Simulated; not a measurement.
# OH2, PBE: a self-consistent calculation at fixed positions

Program: an electronic-structure code (development build), plane waves with its own PAW datasets. The system is an isolated atom, molecule or cluster in a periodic box.

## Input

Lengths are in Å, energies in eV and positions fractional. Keys for the starting density, mixing and convergence are left out.

```yaml
crystal:
  lattice:
    - [10.744476, 0.0, 0.0]
    - [0.0, 10.357113, 0.0]
    - [0.0, 0.0, 11.693187]
  atoms:
    - { symbol: O, position: [0.469681407, 0.487247842, 0.512195566] }
    - { symbol: H, position: [0.505854609, 0.496594835, 0.431574453] }
    - { symbol: H, position: [0.530318593, 0.512752158, 0.568425547] }
kpoints:
  mp_grid: { grid: [1, 1, 1], shift: [0.0, 0.0, 0.0] }
magnetization:
  spin_polarized: false
scf:
  occupations: { method: fermi_dirac }
  lower_state_search: "off"
hamiltonian:
  pseudopotentials: { kind: paw }
  xc: pbe
basis:
  ecutwfc: 420
```

## Result

- Free energy: -599.1249 eV per cell, -199.7083 eV per atom (its zero depends on the PAW datasets)
- Energy extrapolated to zero smearing: -599.1249 eV per cell
- Valence electrons: 8
- k-points at the start of the run: 1
- Spin: not polarised

Electrons near each atom are the smooth valence density's integral over a sphere (radii in Å: O 0.95, H 0.66). The spheres may overlap, only waves up to 11 Å⁻¹ are summed, and the values aren't ionic charges.

| Atom | Electrons |
|---|---|
| O 1 | 5.91 |
| H 2 | 0.91 |
| H 3 | 1.06 |

Long-wave Fourier components of the smooth valence density, as its integral over the cell times exp(-iG·r), in electrons:

| h k l | d, Å | Re | Im |
|---|---|---|---|
| 0 0 1 | 11.693 | -7.68 | 0.49 |
| 1 0 0 | 10.745 | -7.62 | -1.07 |
| 0 1 0 | 10.357 | -7.69 | -0.47 |
| 1 0 1 | 7.912 | 7.37 | 0.58 |
| 1 0 -1 | 7.912 | 7.25 | 1.51 |
| 0 1 1 | 7.753 | 7.40 | -0.01 |
| 0 1 -1 | 7.753 | 7.36 | 0.94 |
| 1 1 0 | 7.457 | 7.24 | 1.48 |
| 1 -1 0 | 7.457 | 7.41 | 0.57 |
| 1 1 1 | 6.287 | -7.01 | -1.01 |
| 1 1 -1 | 6.287 | -6.87 | -1.88 |
| 1 -1 1 | 6.287 | -7.15 | -0.11 |
| 1 -1 -1 | 6.287 | -7.08 | -1.02 |
| 0 0 2 | 5.847 | 6.79 | -0.91 |

This state isn't known to be the ground state.
